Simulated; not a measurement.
# Li, a composed functional: a self-consistent calculation at fixed positions

Program: an electronic-structure code (development build), plane waves with its own PAW datasets. The cell is a known structure type with other elements put in, at an estimated volume. It was generated, and needn't be a real material.

## Input

Lengths are in Å, energies in eV and positions fractional. Keys for the starting density, mixing and convergence are left out.

```yaml
crystal:
  lattice:
    - [0.0, 1.818109, 1.818109]
    - [1.818109, 0.0, 1.818109]
    - [1.818109, 1.818109, 0.0]
  atoms:
    - { symbol: Li, position: [0.0, 0.0, 0.0] }
kpoints:
  mp_grid: { grid: [8, 8, 8], shift: [0.0, 0.0, 0.0] }
magnetization:
  spin_polarized: false
scf:
  occupations: { method: methfessel_paxton, width: 0.2703 }
  lower_state_search: "off"
hamiltonian:
  pseudopotentials: { kind: paw }
  xc: { exchange: r2scan, correlation: pbesol }
basis:
  ecutwfc: 500
```

## Result

- Free energy: -205.1731 eV per cell, -205.1731 eV per atom (its zero depends on the PAW datasets)
- Energy extrapolated to zero smearing: -205.1729 eV per cell
- Valence electrons: 3
- k-points at the start of the run: 29
- Spin: not polarised

Electrons near each atom are the smooth valence density's integral over a sphere (radii in Å: Li 1.40). The spheres may overlap, only waves up to 11 Å⁻¹ are summed, and the values aren't ionic charges.

| Atom | Electrons |
|---|---|
| Li 1 | 2.91 |

Long-wave Fourier components of the smooth valence density, as its integral over the cell times exp(-iG·r), in electrons:

| h k l | d, Å | Re | Im |
|---|---|---|---|
| 0 1 0 | 2.099 | 1.50 | 0.00 |
| 1 0 0 | 2.099 | 1.50 | 0.00 |
| 0 0 1 | 2.099 | 1.50 | 0.00 |
| 1 1 1 | 2.099 | 1.50 | 0.00 |
| 0 1 1 | 1.818 | 1.42 | 0.00 |
| 1 0 1 | 1.818 | 1.42 | 0.00 |
| 1 1 0 | 1.818 | 1.42 | 0.00 |
| 1 -1 0 | 1.286 | 1.06 | 0.00 |
| 0 1 -1 | 1.286 | 1.06 | 0.00 |
| 1 0 -1 | 1.286 | 1.06 | 0.00 |
| 1 2 1 | 1.286 | 1.06 | 0.00 |
| 2 1 1 | 1.286 | 1.06 | 0.00 |
| 1 1 2 | 1.286 | 1.06 | 0.00 |
| 0 2 1 | 1.096 | 0.84 | 0.00 |

This state isn't known to be the ground state.
